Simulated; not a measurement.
# Ho2Cd6, PBE: a self-consistent calculation at fixed positions

Program: an electronic-structure code (development build), plane waves with its own PAW datasets. The cell is a known structure type with other elements put in, then strained and with its atoms displaced. It was generated, and needn't be a real material.

## Input

Lengths are in Å, energies in eV and positions fractional. Keys for the starting density, mixing and convergence are left out.

```yaml
crystal:
  lattice:
    - [3.295156, 5.754614, -0.0636]
    - [-3.157819, 5.675323, 0.037633]
    - [-0.077612, -0.011494, 5.151972]
  atoms:
    - { symbol: Ho, position: [0.328396, 0.338861, 0.257498] }
    - { symbol: Ho, position: [0.682133, 0.666996, 0.732386] }
    - { symbol: Cd, position: [0.828909, 0.835042, 0.24848] }
    - { symbol: Cd, position: [0.15269, 0.687933, 0.762469] }
    - { symbol: Cd, position: [0.335031, 0.831857, 0.244548] }
    - { symbol: Cd, position: [0.147985, 0.174426, 0.737073] }
    - { symbol: Cd, position: [0.827335, 0.341007, 0.234311] }
    - { symbol: Cd, position: [0.65823, 0.163513, 0.739251] }
kpoints:
  mp_grid: { grid: [3, 3, 4], shift: [0.5, 0.5, 0.0] }
magnetization:
  spin_polarized: false
scf:
  occupations: { method: fermi_dirac }
  lower_state_search: "off"
hamiltonian:
  pseudopotentials: { kind: paw }
  xc: pbe
basis:
  ecutwfc: 420
```

## Result

- Free energy: -72162.9175 eV per cell, -9020.3647 eV per atom (its zero depends on the PAW datasets)
- Energy extrapolated to zero smearing: -72162.1860 eV per cell
- Valence electrons: 162
- k-points at the start of the run: 19
- Spin: not polarised

Electrons near each atom are the smooth valence density's integral over a sphere (radii in Å: Ho 1.40, Cd 1.40). The spheres may overlap, only waves up to 11 Å⁻¹ are summed, and the values aren't ionic charges.

| Atom | Electrons |
|---|---|
| Ho 1 | 18.94 |
| Ho 2 | 18.96 |
| Cd 3 | 18.79 |
| Cd 4 | 18.76 |
| Cd 5 | 18.76 |
| Cd 6 | 18.77 |
| Cd 7 | 18.77 |
| Cd 8 | 18.77 |

Long-wave Fourier components of the smooth valence density, as its integral over the cell times exp(-iG·r), in electrons:

| h k l | d, Å | Re | Im |
|---|---|---|---|
| 1 1 0 | 5.714 | -1.77 | 0.37 |
| 1 0 0 | 5.676 | 2.66 | 2.68 |
| 0 1 0 | 5.559 | -0.01 | 1.57 |
| 0 0 1 | 5.150 | -1.56 | -0.14 |
| 1 0 -1 | 3.870 | 4.08 | -4.73 |
| 1 1 -1 | 3.833 | 3.48 | 0.68 |
| 0 1 1 | 3.825 | -1.05 | 4.10 |
| 1 1 1 | 3.818 | 2.64 | -0.05 |
| 1 0 1 | 3.760 | 0.16 | 3.15 |
| 0 1 -1 | 3.733 | -0.61 | -0.96 |
| 2 1 0 | 3.315 | 0.25 | -6.38 |
| 1 2 0 | 3.246 | 0.27 | 2.42 |
| 1 -1 0 | 3.225 | 0.27 | -2.04 |
| 2 2 0 | 2.857 | -51.6 | -0.46 |

This state isn't known to be the ground state.
